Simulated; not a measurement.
# Ca2Al4C4, PBE: a self-consistent calculation at fixed positions

Program: an electronic-structure code (development build), plane waves with its own PAW datasets. The cell is disordered. It was generated, and needn't be a real material.

## Input

Lengths are in Å, energies in eV and positions fractional. Keys for the starting density, mixing and convergence are left out.

```yaml
crystal:
  lattice:
    - [5.651184, -0.367253, 1.087999]
    - [0.053112, 6.203991, -0.066252]
    - [-0.188812, 0.648985, 4.548624]
  atoms:
    - { symbol: Ca, position: [0.021031, 0.076643, 0.074561] }
    - { symbol: Ca, position: [0.275467, 0.554547, 0.818763] }
    - { symbol: Al, position: [0.738247, 0.182861, 0.60546] }
    - { symbol: Al, position: [0.328073, 0.053113, 0.524941] }
    - { symbol: Al, position: [0.791916, 0.4929, 0.13413] }
    - { symbol: Al, position: [0.577228, 0.869168, 0.016611] }
    - { symbol: C, position: [0.625716, 0.832495, 0.499907] }
    - { symbol: C, position: [0.150639, 0.380459, 0.373701] }
    - { symbol: C, position: [0.176306, 0.721117, 0.309193] }
    - { symbol: C, position: [0.73189, 0.544446, 0.622232] }
kpoints:
  mp_grid: { grid: [3, 3, 4], shift: [0.5, 0.0, 0.0] }
magnetization:
  spin_polarized: false
scf:
  occupations: { method: fermi_dirac }
  lower_state_search: "off"
hamiltonian:
  pseudopotentials: { kind: paw }
  xc: pbe
basis:
  ecutwfc: 420
```

## Result

- Free energy: -6775.9926 eV per cell, -677.5993 eV per atom (its zero depends on the PAW datasets)
- Energy extrapolated to zero smearing: -6775.9024 eV per cell
- Valence electrons: 48
- k-points at the start of the run: 19
- Spin: not polarised

Electrons near each atom are the smooth valence density's integral over a sphere (radii in Å: Ca 1.40, Al 1.40, C 1.06). The spheres may overlap, only waves up to 11 Å⁻¹ are summed, and the values aren't ionic charges.

| Atom | Electrons |
|---|---|
| Ca 1 | 8.68 |
| Ca 2 | 8.62 |
| Al 3 | 2.19 |
| Al 4 | 2.08 |
| Al 5 | 1.97 |
| Al 6 | 2.13 |
| C 7 | 3.47 |
| C 8 | 3.34 |
| C 9 | 3.29 |
| C 10 | 3.38 |

Long-wave Fourier components of the smooth valence density, as its integral over the cell times exp(-iG·r), in electrons:

| h k l | d, Å | Re | Im |
|---|---|---|---|
| 0 1 0 | 6.134 | -3.19 | 2.94 |
| 1 0 0 | 5.695 | 5.32 | -6.23 |
| 0 0 1 | 4.510 | 0.69 | 0.26 |
| 1 -1 0 | 4.343 | 2.62 | 11.1 |
| 1 1 0 | 4.023 | 3.99 | -0.86 |
| 0 1 1 | 3.903 | 1.53 | -10.0 |
| 1 0 1 | 3.818 | 5.75 | -10.7 |
| 0 1 -1 | 3.413 | 5.71 | 4.10 |
| 1 1 1 | 3.343 | 5.13 | 0.69 |
| 1 0 -1 | 3.308 | 5.47 | 2.43 |
| 1 -1 1 | 3.148 | 1.97 | 1.50 |
| 1 -1 -1 | 3.109 | 5.93 | 3.76 |
| 0 2 0 | 3.067 | 6.92 | -6.08 |
| 2 0 0 | 2.848 | -4.73 | -6.04 |

This state isn't known to be the ground state.
